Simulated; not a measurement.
# Sr2Se4O8, PBE: a self-consistent calculation at fixed positions

Program: an electronic-structure code (development build), plane waves with its own PAW datasets. The cell is a known structure type with other elements put in, then strained and with its atoms displaced. It was generated, and needn't be a real material.

## Input

Lengths are in Å, energies in eV and positions fractional. Keys for the starting density, mixing and convergence are left out.

```yaml
crystal:
  lattice:
    - [6.092095, -0.005731, 0.003879]
    - [3.052158, -6.494678, -0.001579]
    - [-0.003878, -0.003299, -6.083021]
  atoms:
    - { symbol: Sr, position: [0.223, 0.523617, 0.770611] }
    - { symbol: Sr, position: [0.766769, 0.498669, 0.240207] }
    - { symbol: Se, position: [0.581396, 0.842153, 0.741317] }
    - { symbol: Se, position: [0.904182, 0.150665, 0.759915] }
    - { symbol: Se, position: [0.443093, 0.146487, 0.260431] }
    - { symbol: Se, position: [0.061613, 0.845848, 0.266575] }
    - { symbol: O, position: [0.486866, 0.716937, 0.908352] }
    - { symbol: O, position: [0.01608, 0.306307, 0.905377] }
    - { symbol: O, position: [0.668204, 0.275204, 0.586768] }
    - { symbol: O, position: [0.80966, 0.707413, 0.587256] }
    - { symbol: O, position: [0.542413, 0.306742, 0.101077] }
    - { symbol: O, position: [0.972003, 0.709014, 0.116742] }
    - { symbol: O, position: [0.283969, 0.72619, 0.3911] }
    - { symbol: O, position: [0.216211, 0.262682, 0.388486] }
kpoints:
  mp_grid: { grid: [3, 3, 3], shift: [0.0, 0.0, 0.0] }
magnetization:
  spin_polarized: false
scf:
  occupations: { method: fermi_dirac }
  lower_state_search: "off"
hamiltonian:
  pseudopotentials: { kind: paw }
  xc: pbe
basis:
  ecutwfc: 420
```

## Result

- Free energy: -33499.5775 eV per cell, -2392.8270 eV per atom (its zero depends on the PAW datasets)
- Energy extrapolated to zero smearing: -33499.4494 eV per cell
- Valence electrons: 132
- k-points at the start of the run: 14
- Spin: not polarised

Electrons near each atom are the smooth valence density's integral over a sphere (radii in Å: Sr 1.40, Se 1.40, O 0.95). The spheres may overlap, only waves up to 11 Å⁻¹ are summed, and the values aren't ionic charges.

| Atom | Electrons |
|---|---|
| Sr 1 | 8.01 |
| Sr 2 | 8.05 |
| Se 3 | 16.75 |
| Se 4 | 15.88 |
| Se 5 | 16.71 |
| Se 6 | 17.57 |
| O 7 | 5.82 |
| O 8 | 5.67 |
| O 9 | 5.70 |
| O 10 | 5.84 |
| O 11 | 5.65 |
| O 12 | 5.88 |
| O 13 | 6.07 |
| O 14 | 6.00 |

Long-wave Fourier components of the smooth valence density, as its integral over the cell times exp(-iG·r), in electrons:

| h k l | d, Å | Re | Im |
|---|---|---|---|
| 0 1 0 | 6.492 | 6.91 | 1.97 |
| 0 0 1 | 6.083 | -0.85 | -2.16 |
| 1 1 0 | 5.519 | -0.47 | 4.59 |
| 1 0 0 | 5.511 | 0.61 | 5.32 |
| 0 1 1 | 4.441 | -5.16 | -1.79 |
| 0 1 -1 | 4.436 | -3.94 | -1.15 |
| 1 1 -1 | 4.089 | -19.0 | -3.34 |
| 1 0 -1 | 4.088 | 20.4 | 2.03 |
| 1 1 1 | 4.086 | 21.4 | -2.67 |
| 1 0 1 | 4.081 | -18.0 | 0.55 |
| 1 2 0 | 3.531 | 2.03 | -0.75 |
| 1 -1 0 | 3.525 | -4.12 | -2.42 |
| 0 2 0 | 3.246 | -37.5 | -1.79 |
| 1 2 1 | 3.054 | 54.7 | 1.94 |

This state isn't known to be the ground state.
